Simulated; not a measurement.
# MnKRb2F6, a composed functional: a self-consistent calculation at fixed positions

Program: an electronic-structure code (development build), plane waves with its own PAW datasets. The cell is a known structure type with other elements put in, then strained and with its atoms displaced. It was generated, and needn't be a real material.

## Input

Lengths are in Å, energies in eV and positions fractional. Keys for the starting density, mixing and convergence are left out.

```yaml
crystal:
  lattice:
    - [-0.048914, 4.391882, 4.393949]
    - [4.568465, -0.170191, 4.515226]
    - [4.438723, 4.383418, -0.040449]
  atoms:
    - { symbol: Mn, position: [0.001911, 0.999986, 0.007706] }
    - { symbol: K, position: [0.473563, 0.539016, 0.489641] }
    - { symbol: Rb, position: [0.224557, 0.272135, 0.242235] }
    - { symbol: Rb, position: [0.730162, 0.753717, 0.760987] }
    - { symbol: F, position: [0.228404, 0.225699, 0.769195] }
    - { symbol: F, position: [0.809816, 0.791714, 0.217413] }
    - { symbol: F, position: [0.778582, 0.197741, 0.241921] }
    - { symbol: F, position: [0.253068, 0.785901, 0.756525] }
    - { symbol: F, position: [0.197163, 0.791774, 0.180161] }
    - { symbol: F, position: [0.814345, 0.209703, 0.749658] }
kpoints:
  mp_grid: { grid: [4, 4, 4], shift: [0.0, 0.5, 0.5] }
magnetization:
  spin_polarized: false
scf:
  occupations: { method: fermi_dirac }
  lower_state_search: "off"
hamiltonian:
  pseudopotentials: { kind: paw }
  xc: { exchange: { rpw86: 0.5, rpbe: 0.5 }, correlation: pbe }
basis:
  ecutwfc: 420
```

## Result

- Free energy: -16925.1833 eV per cell, -1692.5183 eV per atom (its zero depends on the PAW datasets)
- Energy extrapolated to zero smearing: -16924.9971 eV per cell
- Valence electrons: 84
- k-points at the start of the run: 32
- Spin: not polarised

Electrons near each atom are the smooth valence density's integral over a sphere (radii in Å: Mn 1.40, K 1.40, Rb 1.40, F 0.96). The spheres may overlap, only waves up to 11 Å⁻¹ are summed, and the values aren't ionic charges.

| Atom | Electrons |
|---|---|
| Mn 1 | 15.90 |
| K 2 | 7.91 |
| Rb 3 | 7.44 |
| Rb 4 | 7.44 |
| F 5 | 6.69 |
| F 6 | 6.75 |
| F 7 | 6.69 |
| F 8 | 6.69 |
| F 9 | 6.82 |
| F 10 | 6.68 |

Long-wave Fourier components of the smooth valence density, as its integral over the cell times exp(-iG·r), in electrons:

| h k l | d, Å | Re | Im |
|---|---|---|---|
| 0 1 0 | 5.349 | 14.9 | 1.69 |
| 1 0 0 | 5.159 | 15.1 | -1.95 |
| 0 0 1 | 5.148 | 11.9 | -0.20 |
| 1 1 1 | 5.085 | 16.6 | -0.51 |
| 0 1 1 | 4.525 | 19.8 | 1.24 |
| 1 1 0 | 4.472 | 20.7 | -0.56 |
| 1 0 1 | 4.468 | 21.7 | -4.94 |
| 1 -1 0 | 3.244 | 16.0 | 5.27 |
| 0 1 -1 | 3.219 | 15.3 | 2.03 |
| 1 2 1 | 3.208 | 16.2 | 1.47 |
| 1 0 -1 | 3.154 | 13.9 | 2.26 |
| 1 1 2 | 3.119 | 15.8 | -4.85 |
| 2 1 1 | 3.106 | 17.3 | 1.30 |
| 0 2 1 | 2.775 | 5.57 | 1.20 |

This state isn't known to be the ground state.
